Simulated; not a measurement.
# Sb2Se4Ir4, r2SCAN: a self-consistent calculation at fixed positions

Program: an electronic-structure code (development build), plane waves with its own PAW datasets. The cell is a known structure type with other elements put in, at an estimated volume. It was generated, and needn't be a real material.

## Input

Lengths are in Å, energies in eV and positions fractional. Keys for the starting density, mixing and convergence are left out.

```yaml
crystal:
  lattice:
    - [3.77007256, 0.0, 0.0]
    - [-1.88503628, 3.26498149, 0.0]
    - [0.0, 0.0, 15.1015429]
  atoms:
    - { symbol: Sb, position: [0.3333, 0.6667, 0.25] }
    - { symbol: Sb, position: [0.6666, 0.3333, 0.75] }
    - { symbol: Se, position: [0.3333, 0.6667, 0.58729] }
    - { symbol: Se, position: [0.6666, 0.3333, 0.08729] }
    - { symbol: Se, position: [0.3333, 0.6667, 0.91271] }
    - { symbol: Se, position: [0.6667, 0.3334, 0.41271] }
    - { symbol: Ir, position: [0.0, 0.0, 0.1658] }
    - { symbol: Ir, position: [0.0, 0.0, 0.6658] }
    - { symbol: Ir, position: [0.0, 0.0, 0.3342] }
    - { symbol: Ir, position: [0.0, 0.0, 0.8342] }
kpoints:
  mp_grid: { grid: [6, 6, 2], shift: [0.0, 0.0, 0.5] }
magnetization:
  spin_polarized: false
scf:
  occupations: { method: fermi_dirac }
  lower_state_search: "off"
hamiltonian:
  pseudopotentials: { kind: paw }
  xc: r2scan
basis:
  ecutwfc: 500
```

## Result

- Free energy: -82705.4862 eV per cell, -8270.5486 eV per atom (its zero depends on the PAW datasets)
- Energy extrapolated to zero smearing: -82705.4293 eV per cell
- Valence electrons: 162
- k-points at the start of the run: 36
- Spin: not polarised

Electrons near each atom are the smooth valence density's integral over a sphere (radii in Å: Sb 1.40, Se 1.40, Ir 1.40). The spheres may overlap, only waves up to 11 Å⁻¹ are summed, and the values aren't ionic charges.

| Atom | Electrons |
|---|---|
| Sb 1 | 13.81 |
| Sb 2 | 13.81 |
| Se 3 | 15.19 |
| Se 4 | 15.19 |
| Se 5 | 15.19 |
| Se 6 | 15.19 |
| Ir 7 | 16.52 |
| Ir 8 | 16.52 |
| Ir 9 | 16.52 |
| Ir 10 | 16.52 |

Long-wave Fourier components of the smooth valence density, as its integral over the cell times exp(-iG·r), in electrons:

| h k l | d, Å | Re | Im |
|---|---|---|---|
| 0 0 2 | 7.551 | -30.2 | 0.00 |
| 0 0 4 | 3.775 | -32.5 | 0.00 |
| 0 1 0 | 3.265 | 10.9 | 0.00 |
| 1 0 0 | 3.265 | 10.9 | -0.01 |
| 1 -1 0 | 3.265 | 10.9 | -0.01 |
| 0 1 1 | 3.191 | -4.21 | 0.00 |
| 0 1 -1 | 3.191 | 4.22 | -0.01 |
| 1 0 1 | 3.191 | 4.21 | 0.00 |
| 1 0 -1 | 3.191 | -4.22 | 0.00 |
| 1 -1 1 | 3.191 | -4.22 | 0.00 |
| 1 -1 -1 | 3.191 | 4.22 | 0.00 |
| 0 1 2 | 2.997 | -20.7 | 0.00 |
| 0 1 -2 | 2.997 | -20.7 | 0.01 |
| 1 0 2 | 2.997 | -20.7 | 0.01 |

This state isn't known to be the ground state.
